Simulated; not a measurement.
# Be3Al12, r2SCAN: a self-consistent calculation at fixed positions

Program: an electronic-structure code (development build), plane waves with its own PAW datasets. The cell is a known structure type with other elements put in, then strained and with its atoms displaced. It was generated, and needn't be a real material.

## Input

Lengths are in Å, energies in eV and positions fractional. Keys for the starting density, mixing and convergence are left out.

```yaml
crystal:
  lattice:
    - [5.0194, 0.037261, 0.023824]
    - [2.446798, -8.594487, 0.005071]
    - [0.871001, 0.002688, -4.943925]
  atoms:
    - { symbol: Be, position: [0.275061, 0.282247, 0.188654] }
    - { symbol: Be, position: [0.524212, 0.714069, 0.20175] }
    - { symbol: Al, position: [0.258696, 0.999909, 0.99597] }
    - { symbol: Be, position: [0.75699, 0.003821, 0.885244] }
    - { symbol: Al, position: [0.644742, 0.986274, 0.365352] }
    - { symbol: Al, position: [0.792885, 0.236868, 0.106001] }
    - { symbol: Al, position: [0.078874, 0.765593, 0.069003] }
    - { symbol: Al, position: [0.46187, 0.234201, 0.665258] }
    - { symbol: Al, position: [0.669085, 0.746536, 0.653937] }
    - { symbol: Al, position: [0.055651, 0.147124, 0.539439] }
    - { symbol: Al, position: [0.2334, 0.828101, 0.501553] }
    - { symbol: Al, position: [0.841487, 0.474075, 0.419699] }
    - { symbol: Al, position: [0.289744, 0.534755, 0.440702] }
    - { symbol: Al, position: [0.001816, 0.47173, 0.907815] }
    - { symbol: Al, position: [0.532921, 0.505748, 0.904868] }
kpoints:
  mp_grid: { grid: [4, 2, 4], shift: [0.5, 0.5, 0.5] }
magnetization:
  spin_polarized: false
scf:
  occupations: { method: fermi_dirac }
  lower_state_search: "off"
hamiltonian:
  pseudopotentials: { kind: paw }
  xc: r2scan
basis:
  ecutwfc: 500
```

## Result

- Free energy: -6760.1520 eV per cell, -450.6768 eV per atom (its zero depends on the PAW datasets)
- Energy extrapolated to zero smearing: -6760.0703 eV per cell
- Valence electrons: 42
- k-points at the start of the run: 16
- Spin: not polarised

Electrons near each atom are the smooth valence density's integral over a sphere (radii in Å: Be 1.31, Al 1.40). The spheres may overlap, only waves up to 11 Å⁻¹ are summed, and the values aren't ionic charges.

| Atom | Electrons |
|---|---|
| Be 1 | 1.96 |
| Be 2 | 2.22 |
| Al 3 | 2.19 |
| Be 4 | 1.95 |
| Al 5 | 2.24 |
| Al 6 | 2.27 |
| Al 7 | 2.25 |
| Al 8 | 2.21 |
| Al 9 | 2.30 |
| Al 10 | 2.25 |
| Al 11 | 2.52 |
| Al 12 | 2.40 |
| Al 13 | 2.36 |
| Al 14 | 2.43 |
| Al 15 | 2.46 |

Long-wave Fourier components of the smooth valence density, as its integral over the cell times exp(-iG·r), in electrons:

| h k l | d, Å | Re | Im |
|---|---|---|---|
| 0 1 0 | 8.612 | -0.57 | 0.18 |
| 0 0 1 | 4.948 | -0.11 | -0.90 |
| 1 0 0 | 4.774 | -0.84 | -0.39 |
| 1 1 0 | 4.736 | 0.39 | -1.14 |
| 0 2 0 | 4.306 | 0.48 | -0.08 |
| 0 1 1 | 4.293 | 0.34 | -0.54 |
| 0 1 -1 | 4.288 | -0.27 | -0.53 |
| 1 -1 0 | 3.775 | -0.39 | 0.86 |
| 1 0 1 | 3.754 | -0.13 | 0.28 |
| 1 1 1 | 3.737 | 0.47 | -0.10 |
| 1 2 0 | 3.721 | 1.04 | 1.62 |
| 0 2 1 | 3.251 | 0.79 | 1.33 |
| 0 2 -1 | 3.246 | 0.24 | -0.57 |
| 1 -1 1 | 3.206 | 0.61 | 0.10 |

This state isn't known to be the ground state.
